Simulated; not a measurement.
# Ba2PC2, PBE: a self-consistent calculation at fixed positions

Program: an electronic-structure code (development build), plane waves with its own PAW datasets. The cell is a known structure type with other elements put in, at an estimated volume. It was generated, and needn't be a real material.

## Input

Lengths are in Å, energies in eV and positions fractional. Keys for the starting density, mixing and convergence are left out.

```yaml
crystal:
  lattice:
    - [3.589253, 6.216768, 0.0]
    - [-3.589253, 6.216768, 0.0]
    - [0.0, 0.0, 5.127391]
  atoms:
    - { symbol: Ba, position: [0.33333, 0.33334, 0.282] }
    - { symbol: Ba, position: [0.66667, 0.66666, 0.718] }
    - { symbol: P, position: [0.0, 0.0, 0.0] }
    - { symbol: C, position: [0.0, 0.0, 0.384] }
    - { symbol: C, position: [0.0, 0.0, 0.616] }
kpoints:
  mp_grid: { grid: [3, 3, 4], shift: [0.0, 0.0, 0.0] }
magnetization:
  spin_polarized: false
scf:
  occupations: { method: gaussian, width: 0.0119 }
  lower_state_search: "off"
hamiltonian:
  pseudopotentials: { kind: paw }
  xc: pbe
basis:
  ecutwfc: 420
```

## Result

- Free energy: -13151.3751 eV per cell, -2630.2750 eV per atom (its zero depends on the PAW datasets)
- Energy extrapolated to zero smearing: -13151.3746 eV per cell
- Valence electrons: 33
- k-points at the start of the run: 10
- Spin: not polarised

Electrons near each atom are the smooth valence density's integral over a sphere (radii in Å: Ba 1.40, P 1.39, C 1.06). The spheres may overlap, only waves up to 11 Å⁻¹ are summed, and the values aren't ionic charges.

| Atom | Electrons |
|---|---|
| Ba 1 | 7.25 |
| Ba 2 | 7.25 |
| P 3 | 4.47 |
| C 4 | 4.37 |
| C 5 | 4.37 |

Long-wave Fourier components of the smooth valence density, as its integral over the cell times exp(-iG·r), in electrons:

| h k l | d, Å | Re | Im |
|---|---|---|---|
| 1 1 0 | 6.217 | 4.00 | 0.00 |
| 0 1 0 | 6.217 | 4.00 | 0.00 |
| 1 0 0 | 6.217 | 4.00 | 0.00 |
| 0 0 1 | 5.127 | -3.78 | 0.00 |
| 1 1 1 | 3.956 | 7.69 | 0.00 |
| 1 1 -1 | 3.956 | -9.02 | 0.00 |
| 0 1 1 | 3.956 | -9.02 | 0.00 |
| 0 1 -1 | 3.956 | 7.69 | 0.00 |
| 1 0 1 | 3.956 | -9.02 | 0.00 |
| 1 0 -1 | 3.956 | 7.69 | 0.00 |
| 1 2 0 | 3.589 | 16.9 | 0.00 |
| 2 1 0 | 3.589 | 16.9 | 0.00 |
| 1 -1 0 | 3.589 | 16.9 | 0.00 |
| 2 2 0 | 3.108 | 2.80 | 0.00 |

This state isn't known to be the ground state.
